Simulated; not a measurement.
# O8CoH2Li2, r2SCAN: a self-consistent calculation at fixed positions

Program: an electronic-structure code (development build), plane waves with its own PAW datasets. The cell is a known structure type with other elements put in, at an estimated volume. It was generated, and needn't be a real material.

## Input

Lengths are in Å, energies in eV and positions fractional. Keys for the starting density, mixing and convergence are left out.

```yaml
crystal:
  lattice:
    - [4.694902, 0.0, 0.0]
    - [2.313101, 4.853278, 0.0]
    - [-0.14297, 2.119908, 5.1936]
  atoms:
    - { symbol: O, position: [0.033, 0.2413, 0.9237] }
    - { symbol: O, position: [0.967, 0.7587, 0.0763] }
    - { symbol: Co, position: [0.5, 0.0, 0.0] }
    - { symbol: H, position: [0.7374, 0.5335, 0.6644] }
    - { symbol: H, position: [0.2626, 0.4665, 0.3356] }
    - { symbol: O, position: [0.5492, 0.2783, 0.6668] }
    - { symbol: O, position: [0.4508, 0.7217, 0.3332] }
    - { symbol: O, position: [0.9554, 0.726, 0.5409] }
    - { symbol: O, position: [0.0446, 0.274, 0.4591] }
    - { symbol: O, position: [0.4868, 0.7506, 0.8065] }
    - { symbol: O, position: [0.5132, 0.2494, 0.1935] }
    - { symbol: Li, position: [0.977, 0.074, 0.257] }
    - { symbol: Li, position: [0.023, 0.926, 0.743] }
kpoints:
  mp_grid: { grid: [4, 4, 4], shift: [0.5, 0.0, 0.0] }
magnetization:
  spin_polarized: false
scf:
  occupations: { method: fermi_dirac }
  lower_state_search: "off"
hamiltonian:
  pseudopotentials: { kind: paw }
  xc: r2scan
basis:
  ecutwfc: 500
```

## Result

- Free energy: -10095.3951 eV per cell, -776.5689 eV per atom (its zero depends on the PAW datasets)
- Energy extrapolated to zero smearing: -10095.1207 eV per cell
- Valence electrons: 73
- k-points at the start of the run: 32
- Spin: not polarised

Electrons near each atom are the smooth valence density's integral over a sphere (radii in Å: O 0.95, Co 1.39, H 0.66, Li 1.40). The spheres may overlap, only waves up to 11 Å⁻¹ are summed, and the values aren't ionic charges.

| Atom | Electrons |
|---|---|
| O 1 | 5.40 |
| O 2 | 5.40 |
| Co 3 | 16.92 |
| H 4 | 0.34 |
| H 5 | 0.34 |
| O 6 | 5.30 |
| O 7 | 5.30 |
| O 8 | 5.25 |
| O 9 | 5.25 |
| O 10 | 5.34 |
| O 11 | 5.34 |
| Li 12 | 3.97 |
| Li 13 | 3.97 |

Long-wave Fourier components of the smooth valence density, as its integral over the cell times exp(-iG·r), in electrons:

| h k l | d, Å | Re | Im |
|---|---|---|---|
| 0 0 1 | 5.194 | 11.5 | 0.00 |
| 0 1 0 | 4.493 | 14.3 | 0.00 |
| 0 1 1 | 4.295 | 16.5 | 0.00 |
| 1 1 0 | 4.165 | -10.3 | 0.00 |
| 1 0 0 | 4.155 | -9.84 | 0.00 |
| 1 0 -1 | 3.609 | -11.0 | 0.00 |
| 1 1 1 | 3.523 | -9.35 | 0.00 |
| 1 1 -1 | 3.030 | -14.9 | 0.00 |
| 1 0 1 | 2.972 | -13.3 | 0.00 |
| 0 1 -1 | 2.899 | 15.5 | 0.00 |
| 0 1 2 | 2.742 | 7.54 | 0.00 |
| 1 -1 -1 | 2.638 | -11.1 | 0.00 |
| 1 2 1 | 2.609 | -11.4 | 0.00 |
| 0 0 2 | 2.597 | 8.99 | 0.00 |

This state isn't known to be the ground state.
